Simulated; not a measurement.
# BaTiO3, a composed functional: a self-consistent calculation at fixed positions

Program: an electronic-structure code (development build), plane waves with its own PAW datasets. The cell matches entry 9014179 of the Crystallography Open Database, at 1.000 times its volume per atom.

## Input

Lengths are in Å, energies in eV and positions fractional. Keys for the starting density, mixing and convergence are left out.

```yaml
crystal:
  lattice:
    - [4.006166, 0.0, 0.0]
    - [0.010771, 4.006156, 0.0]
    - [0.010771, 0.010741, 4.006136]
  atoms:
    - { symbol: Ba, position: [0.0, 0.0, 0.0], spin: 0.0 }
    - { symbol: Ti, position: [0.4864, 0.4864, 0.4864], spin: 1.0 }
    - { symbol: O, position: [0.5093, 0.5093, 0.0181], spin: 0.0 }
    - { symbol: O, position: [0.0181, 0.5093, 0.5093], spin: 0.0 }
    - { symbol: O, position: [0.5093, 0.0181, 0.5093], spin: 0.0 }
kpoints:
  mp_grid: { grid: [3, 3, 3], shift: [0, 0, 0] }
magnetization:
  spin_polarized: true
scf:
  occupations: { method: fermi_dirac }
hamiltonian:
  pseudopotentials: { kind: paw }
  xc:
    exchange: pbe
    correlation: pbe
    exx: { coeff: 0.101, omega: 0.304 }
basis:
  ecutwfc: 420
```

## Result

The hybrid ran on the mesh above. Its free energy and density were then corrected to a 5×5×5 mesh, by adding the change that a PBE run showed between the two meshes.

- Free energy: -10161.0758 eV per cell, -2032.2152 eV per atom (its zero depends on the PAW datasets)
- Valence electrons: 40
- k-points at the start of the run: 6
- Spin: collinear, with every site's spin moment under 0.01 μB

Electrons near each atom are the smooth valence density's integral over a sphere (radii in Å: Ba 1.40, Ti 1.40, O 0.95). The spheres may overlap, only waves up to 11 Å⁻¹ are summed, and the values aren't ionic charges.

| Atom | Electrons |
|---|---|
| Ba 1 | 7.45 |
| Ti 2 | 11.88 |
| O 3 | 5.73 |
| O 4 | 5.73 |
| O 5 | 5.73 |

Long-wave Fourier components of the smooth valence density, as its integral over the cell times exp(-iG·r), in electrons:

| h k l | d, Å | Re | Im |
|---|---|---|---|
| 0 1 0 | 4.006 | -8.50 | -0.74 |
| 0 0 1 | 4.006 | -8.50 | -0.74 |
| 1 0 0 | 4.006 | -8.50 | -0.74 |
| 0 1 1 | 2.837 | 5.54 | 2.20 |
| 1 1 0 | 2.837 | 5.54 | 2.20 |
| 1 0 1 | 2.837 | 5.54 | 2.20 |
| 0 1 -1 | 2.829 | 5.52 | 0.00 |
| 1 0 -1 | 2.829 | 5.52 | 0.00 |
| 1 -1 0 | 2.829 | 5.52 | 0.00 |
| 1 1 1 | 2.319 | 7.01 | -4.01 |
| 1 1 -1 | 2.311 | 7.05 | -1.34 |
| 1 -1 -1 | 2.311 | 7.05 | 1.34 |
| 1 -1 1 | 2.311 | 7.05 | -1.34 |
| 0 2 0 | 2.003 | 14.7 | -0.62 |

This state isn't known to be the ground state.
